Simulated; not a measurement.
# Bi2Pb4Te2Se5, r2SCAN: a self-consistent calculation at fixed positions

Program: an electronic-structure code (development build), plane waves with its own PAW datasets. The cell is a known structure type with other elements put in, at an estimated volume. It was generated, and needn't be a real material.

## Input

Lengths are in Å, energies in eV and positions fractional. Keys for the starting density, mixing and convergence are left out.

```yaml
crystal:
  lattice:
    - [2.19875, 3.80834, 0.0]
    - [-2.19875, 3.80834, 0.0]
    - [0.0, -2.538893, 24.67681]
  atoms:
    - { symbol: Bi, position: [0.54632, 0.54632, 0.63896] }
    - { symbol: Bi, position: [0.45368, 0.45368, 0.36104] }
    - { symbol: Pb, position: [0.92812, 0.92812, 0.78436] }
    - { symbol: Pb, position: [0.07188, 0.07188, 0.21564] }
    - { symbol: Pb, position: [0.3094, 0.3094, 0.9282] }
    - { symbol: Pb, position: [0.6906, 0.6906, 0.0718] }
    - { symbol: Te, position: [0.85456, 0.85456, 0.56368] }
    - { symbol: Te, position: [0.14544, 0.14544, 0.43632] }
    - { symbol: Se, position: [0.23765, 0.23765, 0.71295] }
    - { symbol: Se, position: [0.76235, 0.76235, 0.28705] }
    - { symbol: Se, position: [0.61879, 0.61879, 0.85637] }
    - { symbol: Se, position: [0.38121, 0.38121, 0.14363] }
    - { symbol: Se, position: [0.0, 0.0, 0.0] }
kpoints:
  mp_grid: { grid: [5, 5, 1], shift: [0.0, 0.0, 0.5] }
magnetization:
  spin_polarized: false
scf:
  occupations: { method: fermi_dirac }
  lower_state_search: "off"
hamiltonian:
  pseudopotentials: { kind: paw }
  xc: r2scan
basis:
  ecutwfc: 500
```

## Result

- Free energy: -113892.7980 eV per cell, -8760.9845 eV per atom (its zero depends on the PAW datasets)
- Energy extrapolated to zero smearing: -113892.7969 eV per cell
- Valence electrons: 198
- k-points at the start of the run: 9
- Spin: not polarised

Electrons near each atom are the smooth valence density's integral over a sphere (radii in Å: Bi 1.40, Pb 1.40, Te 1.40, Se 1.40). The spheres may overlap, only waves up to 11 Å⁻¹ are summed, and the values aren't ionic charges.

| Atom | Electrons |
|---|---|
| Bi 1 | 12.60 |
| Bi 2 | 12.60 |
| Pb 3 | 11.84 |
| Pb 4 | 11.84 |
| Pb 5 | 11.84 |
| Pb 6 | 11.84 |
| Te 7 | 14.00 |
| Te 8 | 14.00 |
| Se 9 | 14.98 |
| Se 10 | 14.98 |
| Se 11 | 15.00 |
| Se 12 | 15.00 |
| Se 13 | 15.00 |

Long-wave Fourier components of the smooth valence density, as its integral over the cell times exp(-iG·r), in electrons:

| h k l | d, Å | Re | Im |
|---|---|---|---|
| 0 0 1 | 24.677 | 10.8 | 0.00 |
| 0 0 2 | 12.338 | -10.7 | 0.00 |
| 0 0 3 | 8.226 | 10.0 | 0.00 |
| 0 0 4 | 6.169 | -8.56 | 0.00 |
| 0 0 5 | 4.935 | 6.83 | 0.00 |
| 0 0 6 | 4.113 | -4.71 | 0.00 |
| 1 0 0 | 3.803 | 0.99 | 0.00 |
| 1 1 -1 | 3.803 | 0.99 | 0.00 |
| 0 1 0 | 3.803 | 0.99 | 0.00 |
| 1 0 -1 | 3.788 | -1.82 | 0.00 |
| 1 1 0 | 3.788 | -1.82 | 0.00 |
| 0 1 -1 | 3.788 | -1.82 | 0.00 |
| 1 0 1 | 3.730 | -3.08 | 0.00 |
| 1 1 -2 | 3.730 | -3.08 | 0.00 |

This state isn't known to be the ground state.
